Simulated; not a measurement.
# Ge2Pd2La, PBE: a self-consistent calculation at fixed positions

Program: an electronic-structure code (development build), plane waves with its own PAW datasets. The cell is a known structure type with other elements put in, then strained and with its atoms displaced. It was generated, and needn't be a real material.

## Input

Lengths are in Å, energies in eV and positions fractional. Keys for the starting density, mixing and convergence are left out.

```yaml
crystal:
  lattice:
    - [-0.004683, 4.228024, 0.082945]
    - [4.213496, -0.004683, 0.025428]
    - [2.07526, 2.016594, -4.802893]
  atoms:
    - { symbol: Ge, position: [0.361508, 0.313705, 0.260751] }
    - { symbol: Ge, position: [0.691762, 0.582912, 0.674397] }
    - { symbol: Pd, position: [0.82675, 0.206883, 0.495604] }
    - { symbol: Pd, position: [0.24159, 0.7023, 0.530712] }
    - { symbol: La, position: [0.98919, 0.01155, 0.983369] }
kpoints:
  mp_grid: { grid: [5, 5, 4], shift: [0.5, 0.5, 0.5] }
magnetization:
  spin_polarized: false
scf:
  occupations: { method: fermi_dirac }
  lower_state_search: "off"
hamiltonian:
  pseudopotentials: { kind: paw }
  xc: pbe
basis:
  ecutwfc: 420
```

## Result

- Free energy: -28786.6573 eV per cell, -5757.3315 eV per atom (its zero depends on the PAW datasets)
- Energy extrapolated to zero smearing: -28786.6113 eV per cell
- Valence electrons: 75
- k-points at the start of the run: 50
- Spin: not polarised

Electrons near each atom are the smooth valence density's integral over a sphere (radii in Å: Ge 1.40, Pd 1.40, La 1.40). The spheres may overlap, only waves up to 11 Å⁻¹ are summed, and the values aren't ionic charges.

| Atom | Electrons |
|---|---|
| Ge 1 | 13.53 |
| Ge 2 | 14.01 |
| Pd 3 | 18.05 |
| Pd 4 | 17.92 |
| La 5 | 8.32 |

Long-wave Fourier components of the smooth valence density, as its integral over the cell times exp(-iG·r), in electrons:

| h k l | d, Å | Re | Im |
|---|---|---|---|
| 0 0 1 | 4.854 | -28.9 | 1.95 |
| 1 0 0 | 3.931 | 1.96 | 0.72 |
| 0 1 0 | 3.882 | -8.47 | -5.22 |
| 0 1 1 | 3.848 | -7.14 | -6.39 |
| 1 0 1 | 3.820 | -13.6 | 1.72 |
| 1 -1 0 | 2.987 | 0.83 | 2.39 |
| 1 1 1 | 2.980 | -0.94 | 7.53 |
| 1 0 -1 | 2.619 | 11.5 | -5.35 |
| 0 1 -1 | 2.582 | 21.0 | 2.32 |
| 1 1 0 | 2.581 | 17.1 | 0.46 |
| 1 -1 -1 | 2.566 | 14.2 | -2.55 |
| 0 1 2 | 2.551 | 19.3 | 12.0 |
| 1 -1 1 | 2.523 | 17.8 | -9.78 |
| 1 0 2 | 2.522 | 18.4 | 4.05 |

This state isn't known to be the ground state.
